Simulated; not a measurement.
# Na4Cr4Os4, a composed functional: a self-consistent calculation at fixed positions

Program: an electronic-structure code (development build), plane waves with its own PAW datasets. The cell is a known structure type with other elements put in, at an estimated volume. It was generated, and needn't be a real material.

## Input

Lengths are in Å, energies in eV and positions fractional. Keys for the starting density, mixing and convergence are left out.

```yaml
crystal:
  lattice:
    - [4.639157, 0.0, 0.0]
    - [0.0, 4.639157, 0.0]
    - [0.0, 0.0, 7.972028]
  atoms:
    - { symbol: Na, position: [0.0, 0.5, 0.675] }
    - { symbol: Na, position: [0.5, 0.0, 0.675] }
    - { symbol: Na, position: [0.0, 0.0, 0.325] }
    - { symbol: Na, position: [0.5, 0.5, 0.325] }
    - { symbol: Cr, position: [0.0, 0.0, 0.915] }
    - { symbol: Cr, position: [0.5, 0.5, 0.915] }
    - { symbol: Cr, position: [0.0, 0.5, 0.095] }
    - { symbol: Cr, position: [0.5, 0.0, 0.095] }
    - { symbol: Os, position: [0.0, 0.0, 0.625] }
    - { symbol: Os, position: [0.5, 0.5, 0.625] }
    - { symbol: Os, position: [0.0, 0.5, 0.375] }
    - { symbol: Os, position: [0.5, 0.0, 0.375] }
kpoints:
  mp_grid: { grid: [4, 4, 3], shift: [0.5, 0.5, 0.5] }
magnetization:
  spin_polarized: false
scf:
  occupations: { method: fermi_dirac, width: 0.011 }
  lower_state_search: "off"
hamiltonian:
  pseudopotentials: { kind: paw }
  xc: { exchange: r2scan, correlation: pbesol }
basis:
  ecutwfc: 500
```

## Result

- Free energy: -65122.1394 eV per cell, -5426.8450 eV per atom (its zero depends on the PAW datasets)
- Energy extrapolated to zero smearing: -65122.1331 eV per cell
- Valence electrons: 156
- k-points at the start of the run: 6
- Spin: not polarised

Electrons near each atom are the smooth valence density's integral over a sphere (radii in Å: Na 1.40, Cr 1.40, Os 1.40). The spheres may overlap, only waves up to 11 Å⁻¹ are summed, and the values aren't ionic charges.

| Atom | Electrons |
|---|---|
| Na 1 | 9.70 |
| Na 2 | 9.70 |
| Na 3 | 9.72 |
| Na 4 | 9.72 |
| Cr 5 | 13.35 |
| Cr 6 | 13.35 |
| Cr 7 | 13.48 |
| Cr 8 | 13.48 |
| Os 9 | 15.04 |
| Os 10 | 15.04 |
| Os 11 | 15.10 |
| Os 12 | 15.10 |

Long-wave Fourier components of the smooth valence density, as its integral over the cell times exp(-iG·r), in electrons:

| h k l | d, Å | Re | Im |
|---|---|---|---|
| 0 0 1 | 7.972 | -12.7 | -1.38 |
| 0 0 2 | 3.986 | 0.97 | -1.20 |
| 1 1 1 | 3.034 | 0.63 | 22.6 |
| 1 1 -1 | 3.034 | 0.63 | -22.6 |
| 1 -1 1 | 3.034 | 0.63 | 22.6 |
| 1 -1 -1 | 3.034 | 0.63 | -22.6 |
| 0 0 3 | 2.657 | 43.4 | 0.38 |
| 1 1 2 | 2.533 | 1.89 | 19.6 |
| 1 1 -2 | 2.533 | 1.89 | -19.6 |
| 1 -1 2 | 2.533 | 1.89 | 19.6 |
| 1 -1 -2 | 2.533 | 1.89 | -19.6 |
| 0 2 0 | 2.320 | 80.1 | 0.00 |
| 2 0 0 | 2.320 | 80.1 | 0.00 |
| 0 2 1 | 2.227 | -3.11 | -0.79 |

This state isn't known to be the ground state.
